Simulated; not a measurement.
# HoYbCu4, r2SCAN: a self-consistent calculation at fixed positions

Program: an electronic-structure code (development build), plane waves with its own PAW datasets. The cell is a crystal's, with a point defect. It was generated, and needn't be a real material.

## Input

Lengths are in Å, energies in eV and positions fractional. Keys for the starting density, mixing and convergence are left out.

```yaml
crystal:
  lattice:
    - [-2.055327, 3.316793, 3.660822]
    - [4.202277, 0.071325, -0.012381]
    - [2.167981, 3.356938, -3.631829]
  atoms:
    - { symbol: Ho, position: [0.808847, 0.572988, 0.645657] }
    - { symbol: Yb, position: [0.190102, 0.428114, 0.283332] }
    - { symbol: Cu, position: [0.224955, 0.146255, 0.929339] }
    - { symbol: Cu, position: [0.593909, 0.06262, 0.304595] }
    - { symbol: Cu, position: [0.780322, 0.807002, 0.085547] }
    - { symbol: Cu, position: [0.425389, 0.846075, 0.681955] }
kpoints:
  mp_grid: { grid: [4, 5, 4], shift: [0.5, 0.0, 0.0] }
magnetization:
  spin_polarized: false
scf:
  occupations: { method: fermi_dirac }
  lower_state_search: standard
hamiltonian:
  pseudopotentials: { kind: paw }
  xc: r2scan
basis:
  ecutwfc: 500
```

## Result

- Free energy: -51659.1297 eV per cell, -8609.8549 eV per atom (its zero depends on the PAW datasets)
- Valence electrons: 121
- Spin: not polarised

Electrons near each atom are the smooth valence density's integral over a sphere (radii in Å: Ho 1.40, Yb 1.40, Cu 1.40). The spheres may overlap, only waves up to 11 Å⁻¹ are summed, and the values aren't ionic charges.

| Atom | Electrons |
|---|---|
| Ho 1 | 19.03 |
| Yb 2 | 22.14 |
| Cu 3 | 18.63 |
| Cu 4 | 18.99 |
| Cu 5 | 18.69 |
| Cu 6 | 18.86 |

Long-wave Fourier components of the smooth valence density, as its integral over the cell times exp(-iG·r), in electrons:

| h k l | d, Å | Re | Im |
|---|---|---|---|
| 1 0 0 | 4.940 | -9.78 | -1.06 |
| 0 0 1 | 4.897 | 2.47 | -8.12 |
| 1 -1 -1 | 3.648 | 5.39 | -2.89 |
| 1 0 -1 | 3.640 | 8.79 | -2.81 |
| 0 1 0 | 3.629 | 8.64 | 7.99 |
| 0 1 1 | 3.610 | -1.13 | -3.55 |
| 1 -1 0 | 3.501 | 2.81 | 8.67 |
| 1 0 1 | 3.335 | 12.0 | -8.67 |
| 1 -1 -2 | 2.564 | 37.9 | -17.1 |
| 1 1 0 | 2.563 | -49.8 | -2.99 |
| 2 -1 -1 | 2.536 | -32.9 | 7.95 |
| 0 1 -1 | 2.511 | 27.3 | -4.39 |
| 1 1 1 | 2.498 | 38.7 | 12.6 |
| 0 1 2 | 2.493 | 45.7 | 9.58 |

This state isn't known to be the ground state.
